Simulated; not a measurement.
# Si2Ge2, r2SCAN: a self-consistent calculation at fixed positions

Program: an electronic-structure code (development build), plane waves with its own PAW datasets. The cell is a known structure type with other elements put in, at an estimated volume. It was generated, and needn't be a real material.

## Input

Lengths are in Å, energies in eV and positions fractional. Keys for the starting density, mixing and convergence are left out.

```yaml
crystal:
  lattice:
    - [2.800476, 0.0, 0.0]
    - [0.0, 3.631585, 0.0]
    - [0.0, 0.0, 6.197182]
  atoms:
    - { symbol: Si, position: [0.0, 0.5, 0.449] }
    - { symbol: Si, position: [0.5, 0.0, 0.551] }
    - { symbol: Ge, position: [0.0, 0.0, 0.223] }
    - { symbol: Ge, position: [0.5, 0.5, 0.777] }
kpoints:
  mp_grid: { grid: [6, 5, 3], shift: [0.0, 0.5, 0.0] }
magnetization:
  spin_polarized: false
scf:
  occupations: { method: gaussian, width: 0.0433 }
  lower_state_search: "off"
hamiltonian:
  pseudopotentials: { kind: paw }
  xc: r2scan
basis:
  ecutwfc: 500
```

## Result

- Free energy: -9879.6315 eV per cell, -2469.9079 eV per atom (its zero depends on the PAW datasets)
- Energy extrapolated to zero smearing: -9879.6285 eV per cell
- Valence electrons: 36
- k-points at the start of the run: 24
- Spin: not polarised

Electrons near each atom are the smooth valence density's integral over a sphere (radii in Å: Si 1.40, Ge 1.40). The spheres may overlap, only waves up to 11 Å⁻¹ are summed, and the values aren't ionic charges.

| Atom | Electrons |
|---|---|
| Si 1 | 4.31 |
| Si 2 | 4.31 |
| Ge 3 | 13.31 |
| Ge 4 | 13.31 |

Long-wave Fourier components of the smooth valence density, as the integral over the cell of the density times exp(-iG·r), in electrons:

| h k l | d, Å | Re | Im |
|---|---|---|---|
| 0 0 1 | 6.197 | -1.41 | 0.00 |
| 0 1 1 | 3.133 | 0.00 | -18.8 |
| 0 1 -1 | 3.133 | 0.00 | 18.8 |
| 0 0 2 | 3.099 | -16.6 | 0.00 |
| 1 0 1 | 2.552 | 0.00 | -17.7 |
| 1 0 -1 | 2.552 | 0.00 | 17.7 |
| 0 1 2 | 2.357 | 0.00 | -5.89 |
| 0 1 -2 | 2.357 | 0.00 | 5.89 |
| 1 1 0 | 2.218 | 15.4 | 0.00 |
| 1 -1 0 | 2.218 | 15.4 | 0.00 |
| 1 1 1 | 2.088 | 2.74 | 0.00 |
| 1 1 -1 | 2.088 | 2.74 | 0.00 |
| 1 -1 1 | 2.088 | 2.74 | 0.00 |
| 1 -1 -1 | 2.088 | 2.74 | 0.00 |

This state isn't known to be the ground state.
